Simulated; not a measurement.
# Sn2S2O5Ti2, r2SCAN: a self-consistent calculation at fixed positions

Program: an electronic-structure code (development build), plane waves with its own PAW datasets. The cell is a known structure type with other elements put in, at an estimated volume. It was generated, and needn't be a real material.

## Input

Lengths are in Å, energies in eV and positions fractional. Keys for the starting density, mixing and convergence are left out.

```yaml
crystal:
  lattice:
    - [0.0, 3.75121704, 0.0]
    - [3.75121704, 0.0, 0.0]
    - [1.87560852, 1.87560852, -11.32550946]
  atoms:
    - { symbol: Sn, position: [0.1665, 0.1665, 0.667] }
    - { symbol: Sn, position: [0.8335, 0.8335, 0.333] }
    - { symbol: S, position: [0.7046, 0.7046, 0.5908] }
    - { symbol: S, position: [0.2954, 0.2954, 0.4092] }
    - { symbol: O, position: [0.0981, 0.5981, 0.8038] }
    - { symbol: O, position: [0.5981, 0.0981, 0.8038] }
    - { symbol: O, position: [0.9019, 0.4019, 0.1962] }
    - { symbol: O, position: [0.4019, 0.9019, 0.1962] }
    - { symbol: Ti, position: [0.57884, 0.57884, 0.84232] }
    - { symbol: Ti, position: [0.42116, 0.42116, 0.15768] }
    - { symbol: O, position: [0.5, 0.5, 0.0] }
kpoints:
  mp_grid: { grid: [5, 5, 2], shift: [0.0, 0.0, 0.5] }
magnetization:
  spin_polarized: false
scf:
  occupations: { method: fermi_dirac }
  lower_state_search: "off"
hamiltonian:
  pseudopotentials: { kind: paw }
  xc: r2scan
basis:
  ecutwfc: 500
```

## Result

- Free energy: -21749.5257 eV per cell, -1977.2296 eV per atom (its zero depends on the PAW datasets)
- Energy extrapolated to zero smearing: -21749.4751 eV per cell
- Valence electrons: 94
- k-points at the start of the run: 15
- Spin: not polarised

Electrons near each atom are the smooth valence density's integral over a sphere (radii in Å: Sn 1.40, S 1.32, O 0.95, Ti 1.40). The spheres may overlap, only waves up to 11 Å⁻¹ are summed, and the values aren't ionic charges.

| Atom | Electrons |
|---|---|
| Sn 1 | 12.02 |
| Sn 2 | 12.02 |
| S 3 | 5.34 |
| S 4 | 5.34 |
| O 5 | 5.78 |
| O 6 | 5.78 |
| O 7 | 5.78 |
| O 8 | 5.78 |
| Ti 9 | 12.16 |
| Ti 10 | 12.16 |
| O 11 | 5.80 |

Long-wave Fourier components of the smooth valence density, as its integral over the cell times exp(-iG·r), in electrons:

| h k l | d, Å | Re | Im |
|---|---|---|---|
| 0 0 1 | 11.325 | 3.46 | 0.00 |
| 0 0 2 | 5.663 | -27.3 | 0.00 |
| 0 0 3 | 3.775 | -8.36 | 0.00 |
| 0 1 0 | 3.701 | -12.0 | 0.00 |
| 0 1 1 | 3.701 | -12.0 | 0.00 |
| 1 0 0 | 3.701 | -12.0 | 0.00 |
| 1 0 1 | 3.701 | -12.0 | 0.00 |
| 0 1 2 | 3.359 | -18.9 | 0.00 |
| 0 1 -1 | 3.359 | -18.9 | 0.00 |
| 1 0 2 | 3.359 | -18.9 | 0.00 |
| 1 0 -1 | 3.359 | -18.9 | 0.00 |
| 0 1 3 | 2.889 | 9.44 | 0.00 |
| 0 1 -2 | 2.889 | 9.44 | 0.00 |
| 1 0 3 | 2.889 | 9.44 | 0.00 |

This state isn't known to be the ground state.
